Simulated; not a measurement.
# O6Pb2TeMgCo, PBE: a self-consistent calculation at fixed positions

Program: an electronic-structure code (development build), plane waves with its own PAW datasets. The cell is a crystal's, with a point defect. It was generated, and needn't be a real material.

## Input

Lengths are in Å, energies in eV and positions fractional. Keys for the starting density, mixing and convergence are left out.

```yaml
crystal:
  lattice:
    - [-0.168332, 4.131821, 4.116665]
    - [4.005558, -0.121613, 4.069946]
    - [3.979839, 4.059384, -0.095894]
  atoms:
    - { symbol: O, position: [0.759266, 0.232686, 0.288707] }
    - { symbol: O, position: [0.298854, 0.705274, 0.249468] }
    - { symbol: O, position: [0.255256, 0.738318, 0.784779] }
    - { symbol: O, position: [0.728632, 0.27263, 0.747869] }
    - { symbol: O, position: [0.260607, 0.238608, 0.766279] }
    - { symbol: O, position: [0.712114, 0.75681, 0.245165] }
    - { symbol: Pb, position: [0.252136, 0.212246, 0.270027] }
    - { symbol: Pb, position: [0.778408, 0.720884, 0.750242] }
    - { symbol: Te, position: [0.518796, 0.521107, 0.489525] }
    - { symbol: Mg, position: [0.981272, 0.039921, 0.004187] }
    - { symbol: Co, position: [0.86989, 0.123155, 0.540152] }
kpoints:
  mp_grid: { grid: [4, 4, 4], shift: [0.0, 0.0, 0.5] }
magnetization:
  spin_polarized: false
scf:
  occupations: { method: fermi_dirac }
  lower_state_search: "off"
hamiltonian:
  pseudopotentials: { kind: paw }
  xc: pbe
basis:
  ecutwfc: 420
```

## Result

- Free energy: -41235.0364 eV per cell, -3748.6397 eV per atom (its zero depends on the PAW datasets)
- Energy extrapolated to zero smearing: -41234.9772 eV per cell
- Valence electrons: 107
- k-points at the start of the run: 32
- Spin: not polarised

Electrons near each atom are the smooth valence density's integral over a sphere (radii in Å: O 0.95, Pb 1.40, Te 1.40, Mg 1.40, Co 1.39). The spheres may overlap, only waves up to 11 Å⁻¹ are summed, and the values aren't ionic charges.

| Atom | Electrons |
|---|---|
| O 1 | 5.99 |
| O 2 | 5.66 |
| O 3 | 5.58 |
| O 4 | 6.16 |
| O 5 | 5.58 |
| O 6 | 5.79 |
| Pb 7 | 12.11 |
| Pb 8 | 12.04 |
| Te 9 | 15.25 |
| Mg 10 | 9.51 |
| Co 11 | 20.58 |

Long-wave Fourier components of the smooth valence density, as its integral over the cell times exp(-iG·r), in electrons:

| h k l | d, Å | Re | Im |
|---|---|---|---|
| 1 0 0 | 4.873 | 4.11 | 13.0 |
| 0 1 0 | 4.799 | 5.67 | -10.9 |
| 0 0 1 | 4.759 | -19.0 | 2.87 |
| 1 1 1 | 4.613 | -21.1 | 3.77 |
| 1 0 1 | 4.153 | -1.81 | -5.99 |
| 1 1 0 | 4.139 | 24.6 | -6.20 |
| 0 1 1 | 4.072 | 2.70 | 8.51 |
| 1 -1 0 | 2.979 | 21.4 | 13.9 |
| 1 0 -1 | 2.955 | 15.2 | -15.7 |
| 0 1 -1 | 2.951 | 9.78 | 8.61 |
| 2 1 1 | 2.913 | 11.3 | -13.2 |
| 1 2 1 | 2.853 | 12.6 | 8.98 |
| 1 1 2 | 2.841 | 32.7 | -4.30 |
| 1 -1 1 | 2.533 | 1.38 | -10.1 |

This state isn't known to be the ground state.
